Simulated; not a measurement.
# Ag6P2O8, r2SCAN: a self-consistent calculation at fixed positions

Program: an electronic-structure code (development build), plane waves with its own PAW datasets. The cell is strained, with displaced atoms. It was generated, and needn't be a real material.

## Input

Lengths are in Å, energies in eV and positions fractional. Keys for the starting density, mixing and convergence are left out.

```yaml
crystal:
  lattice:
    - [6.036703, -0.048004, 0.003932]
    - [-0.048004, 5.985881, 0.176875]
    - [0.003932, 0.176875, 6.022761]
  atoms:
    - { symbol: Ag, position: [0.244844, 0.985867, 0.495263] }
    - { symbol: Ag, position: [0.509444, 0.265865, 0.991687] }
    - { symbol: Ag, position: [0.74769, 0.007092, 0.499443] }
    - { symbol: Ag, position: [0.508006, 0.749754, 0.001598] }
    - { symbol: Ag, position: [0.005948, 0.509806, 0.269057] }
    - { symbol: Ag, position: [0.998274, 0.498818, 0.752778] }
    - { symbol: P, position: [0.01091, 0.007558, 0.983126] }
    - { symbol: P, position: [0.512374, 0.497392, 0.479408] }
    - { symbol: O, position: [0.151266, 0.16858, 0.142466] }
    - { symbol: O, position: [0.659407, 0.357164, 0.334574] }
    - { symbol: O, position: [0.85698, 0.861849, 0.145471] }
    - { symbol: O, position: [0.353281, 0.645604, 0.368357] }
    - { symbol: O, position: [0.121525, 0.856733, 0.864034] }
    - { symbol: O, position: [0.63667, 0.656107, 0.66813] }
    - { symbol: O, position: [0.842977, 0.144342, 0.847016] }
    - { symbol: O, position: [0.368231, 0.349601, 0.62734] }
kpoints:
  mp_grid: { grid: [3, 3, 3], shift: [0.0, 0.0, 0.5] }
magnetization:
  spin_polarized: false
scf:
  occupations: { method: fermi_dirac }
  lower_state_search: "off"
hamiltonian:
  pseudopotentials: { kind: paw }
  xc: r2scan
basis:
  ecutwfc: 500
```

## Result

- Free energy: -51687.0016 eV per cell, -3230.4376 eV per atom (its zero depends on the PAW datasets)
- Energy extrapolated to zero smearing: -51686.9987 eV per cell
- Valence electrons: 172
- k-points at the start of the run: 14
- Spin: not polarised

Electrons near each atom are the smooth valence density's integral over a sphere (radii in Å: Ag 1.40, P 1.39, O 0.95). The spheres may overlap, only waves up to 11 Å⁻¹ are summed, and the values aren't ionic charges.

| Atom | Electrons |
|---|---|
| Ag 1 | 17.88 |
| Ag 2 | 17.92 |
| Ag 3 | 17.91 |
| Ag 4 | 17.90 |
| Ag 5 | 17.93 |
| Ag 6 | 17.87 |
| P 7 | 10.34 |
| P 8 | 9.88 |
| O 9 | 5.79 |
| O 10 | 5.89 |
| O 11 | 5.87 |
| O 12 | 6.00 |
| O 13 | 6.10 |
| O 14 | 5.75 |
| O 15 | 5.92 |
| O 16 | 5.95 |

Long-wave Fourier components of the smooth valence density, as the integral over the cell of the density times exp(-iG·r), in electrons:

| h k l | d, Å | Re | Im |
|---|---|---|---|
| 1 0 0 | 6.036 | 0.39 | 2.47 |
| 0 0 1 | 6.015 | -1.19 | 0.15 |
| 0 1 0 | 5.978 | -1.74 | 1.06 |
| 0 1 1 | 4.370 | -9.30 | -0.05 |
| 1 -1 0 | 4.282 | -9.77 | -0.10 |
| 1 0 1 | 4.265 | -13.2 | 2.20 |
| 1 0 -1 | 4.256 | -9.17 | 3.16 |
| 1 1 0 | 4.214 | -5.98 | 1.89 |
| 0 1 -1 | 4.120 | -10.7 | -1.43 |
| 1 -1 -1 | 3.557 | 5.13 | -1.36 |
| 1 1 1 | 3.523 | 0.73 | -0.23 |
| 1 -1 1 | 3.423 | 5.03 | -0.10 |
| 1 1 -1 | 3.384 | 0.34 | -0.83 |
| 2 0 0 | 3.018 | 20.3 | -4.85 |

This state isn't known to be the ground state.
